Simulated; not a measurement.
# ScMgF3, PBE: a self-consistent calculation at fixed positions

Program: an electronic-structure code (development build), plane waves with its own PAW datasets. The cell is a known structure type with other elements put in, at an estimated volume. It was generated, and needn't be a real material.

## Input

Lengths are in Å, energies in eV and positions fractional. Keys for the starting density, mixing and convergence are left out.

```yaml
crystal:
  lattice:
    - [3.683385, 0.0, 0.0]
    - [0.0, 3.683385, 0.0]
    - [0.0, 0.0, 3.683385]
  atoms:
    - { symbol: Sc, position: [0.5, 0.5, 0.5] }
    - { symbol: Mg, position: [0.0, 0.0, 0.0] }
    - { symbol: F, position: [0.5, 0.0, 0.0] }
    - { symbol: F, position: [0.0, 0.5, 0.0] }
    - { symbol: F, position: [0.0, 0.0, 0.5] }
kpoints:
  mp_grid: { grid: [5, 5, 5], shift: [0.0, 0.0, 0.0] }
magnetization:
  spin_polarized: false
scf:
  occupations: { method: fermi_dirac, width: 0.1308 }
  lower_state_search: "off"
hamiltonian:
  pseudopotentials: { kind: paw }
  xc: pbe
basis:
  ecutwfc: 420
```

## Result

- Free energy: -6487.3471 eV per cell, -1297.4694 eV per atom (its zero depends on the PAW datasets)
- Energy extrapolated to zero smearing: -6487.2289 eV per cell
- Valence electrons: 42
- k-points at the start of the run: 10
- Spin: not polarised

Electrons near each atom are the smooth valence density's integral over a sphere (radii in Å: Sc 1.40, Mg 1.40, F 0.96). The spheres may overlap, only waves up to 11 Å⁻¹ are summed, and the values aren't ionic charges.

| Atom | Electrons |
|---|---|
| Sc 1 | 9.63 |
| Mg 2 | 11.57 |
| F 3 | 6.83 |
| F 4 | 6.83 |
| F 5 | 6.83 |

Long-wave Fourier components of the smooth valence density, as its integral over the cell times exp(-iG·r), in electrons:

| h k l | d, Å | Re | Im |
|---|---|---|---|
| 0 0 1 | 3.683 | 6.17 | 0.00 |
| 0 1 0 | 3.683 | 6.17 | 0.00 |
| 1 0 0 | 3.683 | 6.17 | 0.00 |
| 0 1 1 | 2.604 | 7.32 | 0.00 |
| 0 1 -1 | 2.604 | 7.32 | 0.00 |
| 1 0 1 | 2.604 | 7.32 | 0.00 |
| 1 0 -1 | 2.604 | 7.32 | 0.00 |
| 1 1 0 | 2.604 | 7.32 | 0.00 |
| 1 -1 0 | 2.604 | 7.32 | 0.00 |
| 1 1 1 | 2.127 | -11.3 | 0.00 |
| 1 1 -1 | 2.127 | -11.3 | 0.00 |
| 1 -1 1 | 2.127 | -11.3 | 0.00 |
| 1 -1 -1 | 2.127 | -11.3 | 0.00 |
| 0 0 2 | 1.842 | 20.3 | 0.00 |

This state isn't known to be the ground state.
